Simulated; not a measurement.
# Se8Hg2Sn2Ag4, r2SCAN: a self-consistent calculation at fixed positions

Program: an electronic-structure code (development build), plane waves with its own PAW datasets. The cell is a slab in vacuum. It was generated, and needn't be a real material.

## Input

Lengths are in Å, energies in eV and positions fractional. Keys for the starting density, mixing and convergence are left out.

```yaml
crystal:
  lattice:
    - [10.651042, 0.0, 0.0]
    - [-4.301404, 8.98283, 0.0]
    - [0.0, 0.0, 20.82564169]
  atoms:
    - { symbol: Se, position: [0.774226, 0.945137, 0.5744005] }
    - { symbol: Se, position: [0.456944, 0.41054, 0.42584157] }
    - { symbol: Hg, position: [0.930185, 0.727333, 0.44513645] }
    - { symbol: Hg, position: [0.360174, 0.537733, 0.50625927] }
    - { symbol: Se, position: [0.100607, 0.374066, 0.51132923] }
    - { symbol: Se, position: [0.135894, 0.965145, 0.48156506] }
    - { symbol: Se, position: [0.734068, 0.195692, 0.4089388] }
    - { symbol: Se, position: [0.513812, 0.147931, 0.58498249] }
    - { symbol: Sn, position: [0.979564, 0.350891, 0.40815069] }
    - { symbol: Sn, position: [0.306731, 0.916237, 0.5439006] }
    - { symbol: Ag, position: [0.000173, 0.495106, 0.59184931] }
    - { symbol: Ag, position: [0.047073, 0.106333, 0.55376829] }
    - { symbol: Ag, position: [0.62089, 0.317632, 0.49016287] }
    - { symbol: Ag, position: [0.677211, 0.937972, 0.45218264] }
    - { symbol: Se, position: [0.811059, 0.570653, 0.5400894] }
    - { symbol: Se, position: [0.40898, 0.794875, 0.46378688] }
kpoints:
  mp_grid: { grid: [2, 2, 1], shift: [0.5, 0.0, 0.0] }
magnetization:
  spin_polarized: false
scf:
  occupations: { method: fermi_dirac }
  lower_state_search: "off"
hamiltonian:
  pseudopotentials: { kind: paw }
  xc: r2scan
efield:
  axis: 3
  dipole_correction: true
basis:
  ecutwfc: 500
```

## Result

- Free energy: -113967.7693 eV per cell, -7122.9856 eV per atom (its zero depends on the PAW datasets)
- Energy extrapolated to zero smearing: -113967.5544 eV per cell
- Valence electrons: 272
- k-points at the start of the run: 2
- Spin: not polarised

Electrons near each atom are the smooth valence density's integral over a sphere (radii in Å: Se 1.40, Hg 1.40, Sn 1.40, Ag 1.40). The spheres may overlap, only waves up to 11 Å⁻¹ are summed, and the values aren't ionic charges.

| Atom | Electrons |
|---|---|
| Se 1 | 14.73 |
| Se 2 | 14.84 |
| Hg 3 | 18.55 |
| Hg 4 | 18.63 |
| Se 5 | 15.21 |
| Se 6 | 15.12 |
| Se 7 | 15.12 |
| Se 8 | 14.91 |
| Sn 9 | 12.24 |
| Sn 10 | 12.25 |
| Ag 11 | 17.92 |
| Ag 12 | 18.00 |
| Ag 13 | 18.02 |
| Ag 14 | 17.98 |
| Se 15 | 14.92 |
| Se 16 | 15.05 |

Long-wave Fourier components of the smooth valence density, as its integral over the cell times exp(-iG·r), in electrons:

| h k l | d, Å | Re | Im |
|---|---|---|---|
| 0 0 1 | 20.826 | -251 | -0.73 |
| 0 0 2 | 10.413 | 195 | 1.41 |
| 1 0 0 | 9.607 | 13.3 | 19.5 |
| 0 1 0 | 8.983 | -1.59 | -18.2 |
| 1 0 1 | 8.723 | -3.31 | -5.65 |
| 1 0 -1 | 8.723 | -18.0 | -23.8 |
| 1 -1 0 | 8.697 | -21.9 | 5.87 |
| 0 1 1 | 8.248 | 0.16 | 18.8 |
| 0 1 -1 | 8.248 | 2.36 | 8.37 |
| 1 -1 1 | 8.026 | 22.0 | -6.15 |
| 1 -1 -1 | 8.026 | 11.1 | -3.35 |
| 1 0 2 | 7.061 | -8.88 | -14.8 |
| 1 0 -2 | 7.061 | 16.3 | 19.0 |
| 0 0 3 | 6.942 | -121 | -2.20 |

This state isn't known to be the ground state.
